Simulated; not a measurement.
# K2OsCl6, ωPBEh: a self-consistent calculation at fixed positions

Program: an electronic-structure code (development build), plane waves with its own PAW datasets. The cell matches entry 1011311 of the Crystallography Open Database, at 1.019 times its volume per atom.

## Input

Lengths are in Å, energies in eV and positions fractional. Keys for the starting density, mixing and convergence are left out.

```yaml
crystal:
  lattice:
    - [0.0, 4.89547, 4.89547]
    - [4.89547, 0.0, 4.89547]
    - [4.89547, 4.89547, 0.0]
  atoms:
    - { symbol: K, position: [0.25, 0.25, 0.25] }
    - { symbol: K, position: [0.75, 0.75, 0.75] }
    - { symbol: Os, position: [0.0, 0.0, 0.0] }
    - { symbol: Cl, position: [0.757, 0.243, 0.243] }
    - { symbol: Cl, position: [0.243, 0.757, 0.243] }
    - { symbol: Cl, position: [0.243, 0.757, 0.757] }
    - { symbol: Cl, position: [0.757, 0.243, 0.757] }
    - { symbol: Cl, position: [0.243, 0.243, 0.757] }
    - { symbol: Cl, position: [0.757, 0.757, 0.243] }
kpoints:
  mp_grid: { grid: [2, 2, 2], shift: [0, 0, 0] }
magnetization:
  spin_polarized: false
scf:
  occupations: { method: fermi_dirac, width: 0.0269 }
hamiltonian:
  pseudopotentials: { kind: paw }
  xc: wpbeh
basis:
  ecutwfc: 420
```

## Result

The hybrid ran on the mesh above. Its free energy and density were then corrected to a 3×3×3 mesh, by adding the change that a PBE run showed between the two meshes.

- Free energy: -20949.3105 eV per cell, -2327.7012 eV per atom (its zero depends on the PAW datasets)
- Valence electrons: 76
- k-points at the start of the run: 3
- Spin: not polarised

Electrons near each atom are the smooth valence density's integral over a sphere (radii in Å: K 1.40, Os 1.40, Cl 1.28). The spheres may overlap, only waves up to 11 Å⁻¹ are summed, and the values aren't ionic charges.

| Atom | Electrons |
|---|---|
| K 1 | 7.79 |
| K 2 | 7.79 |
| Os 3 | 14.69 |
| Cl 4 | 6.24 |
| Cl 5 | 6.24 |
| Cl 6 | 6.24 |
| Cl 7 | 6.24 |
| Cl 8 | 6.24 |
| Cl 9 | 6.24 |

Long-wave Fourier components of the smooth valence density, as its integral over the cell times exp(-iG·r), in electrons:

| h k l | d, Å | Re | Im |
|---|---|---|---|
| 0 0 1 | 5.653 | 14.8 | 0.00 |
| 0 1 0 | 5.653 | 14.8 | 0.00 |
| 1 0 0 | 5.653 | 14.8 | 0.00 |
| 1 1 1 | 5.653 | 14.8 | 0.00 |
| 0 1 1 | 4.896 | 9.66 | 0.00 |
| 1 0 1 | 4.896 | 9.66 | 0.00 |
| 1 1 0 | 4.896 | 9.66 | 0.00 |
| 1 1 2 | 3.462 | 13.0 | 0.00 |
| 1 2 1 | 3.462 | 13.0 | 0.00 |
| 1 -1 0 | 3.462 | 13.0 | 0.00 |
| 2 1 1 | 3.462 | 13.0 | 0.00 |
| 0 1 -1 | 3.462 | 13.0 | 0.00 |
| 1 0 -1 | 3.462 | 13.0 | 0.00 |
| 0 1 2 | 2.952 | 8.49 | 0.00 |

This state isn't known to be the ground state.
